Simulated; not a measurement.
# Cs2Ho2Zn2Te6, PBEsol: a self-consistent calculation at fixed positions

Program: an electronic-structure code (development build), plane waves with its own PAW datasets. The cell is a known structure type with other elements put in, then strained and with its atoms displaced. It was generated, and needn't be a real material.

## Input

Lengths are in Å, energies in eV and positions fractional. Keys for the starting density, mixing and convergence are left out.

```yaml
crystal:
  lattice:
    - [4.323861, -0.012158, -0.004789]
    - [2.184766, -8.133334, 0.018021]
    - [0.012557, 0.028498, -11.346346]
  atoms:
    - { symbol: Cs, position: [0.230906, 0.501476, 0.765697] }
    - { symbol: Cs, position: [0.739517, 0.529495, 0.242015] }
    - { symbol: Ho, position: [0.499448, 0.014782, 0.489195] }
    - { symbol: Ho, position: [0.438672, 0.007742, 0.994514] }
    - { symbol: Zn, position: [0.085123, 0.906855, 0.25078] }
    - { symbol: Zn, position: [0.953022, 0.081102, 0.768649] }
    - { symbol: Te, position: [0.141819, 0.739423, 0.474402] }
    - { symbol: Te, position: [0.847057, 0.24838, 0.945375] }
    - { symbol: Te, position: [0.856825, 0.270891, 0.526392] }
    - { symbol: Te, position: [0.147337, 0.737582, 0.052944] }
    - { symbol: Te, position: [0.453609, 0.138253, 0.249658] }
    - { symbol: Te, position: [0.54734, 0.87502, 0.754159] }
kpoints:
  mp_grid: { grid: [4, 3, 2], shift: [0.0, 0.0, 0.5] }
magnetization:
  spin_polarized: false
scf:
  occupations: { method: gaussian, width: 0.0126 }
  lower_state_search: "off"
hamiltonian:
  pseudopotentials: { kind: paw }
  xc: pbesol
basis:
  ecutwfc: 420
```

## Result

- Free energy: -81563.9852 eV per cell, -6796.9988 eV per atom (its zero depends on the PAW datasets)
- Energy extrapolated to zero smearing: -81563.9761 eV per cell
- Valence electrons: 180
- k-points at the start of the run: 12
- Spin: not polarised

Electrons near each atom are the smooth valence density's integral over a sphere (radii in Å: Cs 1.40, Ho 1.40, Zn 1.40, Te 1.40). The spheres may overlap, only waves up to 11 Å⁻¹ are summed, and the values aren't ionic charges.

| Atom | Electrons |
|---|---|
| Cs 1 | 6.69 |
| Cs 2 | 6.71 |
| Ho 3 | 18.94 |
| Ho 4 | 18.99 |
| Zn 5 | 11.09 |
| Zn 6 | 11.25 |
| Te 7 | 14.10 |
| Te 8 | 14.30 |
| Te 9 | 14.11 |
| Te 10 | 14.21 |
| Te 11 | 14.16 |
| Te 12 | 14.19 |

Long-wave Fourier components of the smooth valence density, as the integral over the cell of the density times exp(-iG·r), in electrons:

| h k l | d, Å | Re | Im |
|---|---|---|---|
| 0 0 1 | 11.346 | 1.63 | -0.57 |
| 0 1 0 | 8.127 | 59.1 | -1.34 |
| 0 1 -1 | 6.623 | -3.39 | -0.37 |
| 0 1 1 | 6.591 | 7.97 | 1.20 |
| 0 0 2 | 5.673 | 22.4 | 7.63 |
| 0 1 -2 | 4.663 | -1.30 | -9.72 |
| 0 1 2 | 4.641 | 15.9 | 3.22 |
| 1 1 0 | 4.184 | 1.90 | -3.94 |
| 1 0 0 | 4.173 | -7.22 | -7.91 |
| 0 2 0 | 4.064 | 1.49 | -6.10 |
| 1 1 1 | 3.927 | 15.0 | -5.10 |
| 1 1 -1 | 3.925 | -10.3 | -5.42 |
| 1 0 1 | 3.921 | -13.7 | -3.31 |
| 1 0 -1 | 3.912 | 14.5 | -7.80 |

This state isn't known to be the ground state. Spin polarisation was switched off, and a magnetic state may lie much lower.
